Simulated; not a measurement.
# Pb2Ti2O6, r2SCAN +U: a self-consistent calculation at fixed positions

Program: an electronic-structure code (development build), plane waves with its own PAW datasets. The cell matches entry 9011193 of the Crystallography Open Database, at 1.023 times its volume per atom.

## Input

Lengths are in Å, energies in eV and positions fractional. Keys for the starting density, mixing and convergence are left out.

```yaml
crystal:
  lattice:
    - [8.00018332, 0.0, 0.0]
    - [0.0, 4.00009166, 0.0]
    - [0.0, 0.0, 4.00009166]
  atoms:
    - { symbol: Pb, position: [0.0, 0.0, 0.0] }
    - { symbol: Pb, position: [0.5, 0.0, 0.0] }
    - { symbol: Ti, position: [0.25, 0.5, 0.5] }
    - { symbol: Ti, position: [0.75, 0.5, 0.5] }
    - { symbol: O, position: [0.25, 0.5, 0.0] }
    - { symbol: O, position: [0.75, 0.5, 0.0] }
    - { symbol: O, position: [0.25, 0.0, 0.5] }
    - { symbol: O, position: [0.75, 0.0, 0.5] }
    - { symbol: O, position: [0.0, 0.5, 0.5] }
    - { symbol: O, position: [0.5, 0.5, 0.5] }
kpoints:
  mp_grid: { grid: [3, 5, 5], shift: [0.0, 0.5, 0.5] }
magnetization:
  spin_polarized: false
scf:
  occupations: { method: gaussian, width: 0.0699 }
hamiltonian:
  pseudopotentials: { kind: paw }
  xc: r2scan
  hubbard:
    projectors: all-electron-ortho-atomic
    sites: [{ species: Ti, l: d, u: 5.37, j: 0.45 }]
basis:
  ecutwfc: 500
```

## Result

- Free energy: -32263.3749 eV per cell, -3226.3375 eV per atom (its zero depends on the PAW datasets)
- Energy extrapolated to zero smearing: -32263.3749 eV per cell
- Valence electrons: 88
- k-points at the start of the run: 12
- Spin: not polarised

Electrons near each atom are the smooth valence density's integral over a sphere (radii in Å: Pb 1.40, Ti 1.40, O 0.95). The spheres may overlap, only waves up to 11 Å⁻¹ are summed, and the values aren't ionic charges.

| Atom | Electrons |
|---|---|
| Pb 1 | 11.76 |
| Pb 2 | 11.76 |
| Ti 3 | 11.46 |
| Ti 4 | 11.46 |
| O 5 | 5.73 |
| O 6 | 5.73 |
| O 7 | 5.73 |
| O 8 | 5.73 |
| O 9 | 5.73 |
| O 10 | 5.73 |

Eigenvalues of the Hubbard occupation matrices (for one spin):

- Ti 3 3d: 0.14 0.14 0.14 0.28 0.28
- Ti 4 3d: 0.14 0.14 0.14 0.28 0.28

Long-wave Fourier components of the smooth valence density, as its integral over the cell times exp(-iG·r), in electrons:

| h k l | d, Å | Re | Im |
|---|---|---|---|
| 0 0 1 | 4.000 | -8.53 | 0.00 |
| 0 1 0 | 4.000 | -8.53 | 0.00 |
| 2 0 0 | 4.000 | -8.53 | 0.00 |
| 0 1 1 | 2.829 | 18.6 | 0.00 |
| 0 1 -1 | 2.829 | 18.6 | 0.00 |
| 2 0 1 | 2.829 | 18.6 | 0.00 |
| 2 0 -1 | 2.829 | 18.6 | 0.00 |
| 2 1 0 | 2.829 | 18.6 | 0.00 |
| 2 -1 0 | 2.829 | 18.6 | 0.00 |
| 2 1 1 | 2.309 | 21.7 | 0.00 |
| 2 1 -1 | 2.309 | 21.7 | 0.00 |
| 2 -1 1 | 2.309 | 21.7 | 0.00 |
| 2 -1 -1 | 2.309 | 21.7 | 0.00 |
| 0 0 2 | 2.000 | 36.4 | 0.00 |

This state isn't known to be the ground state.
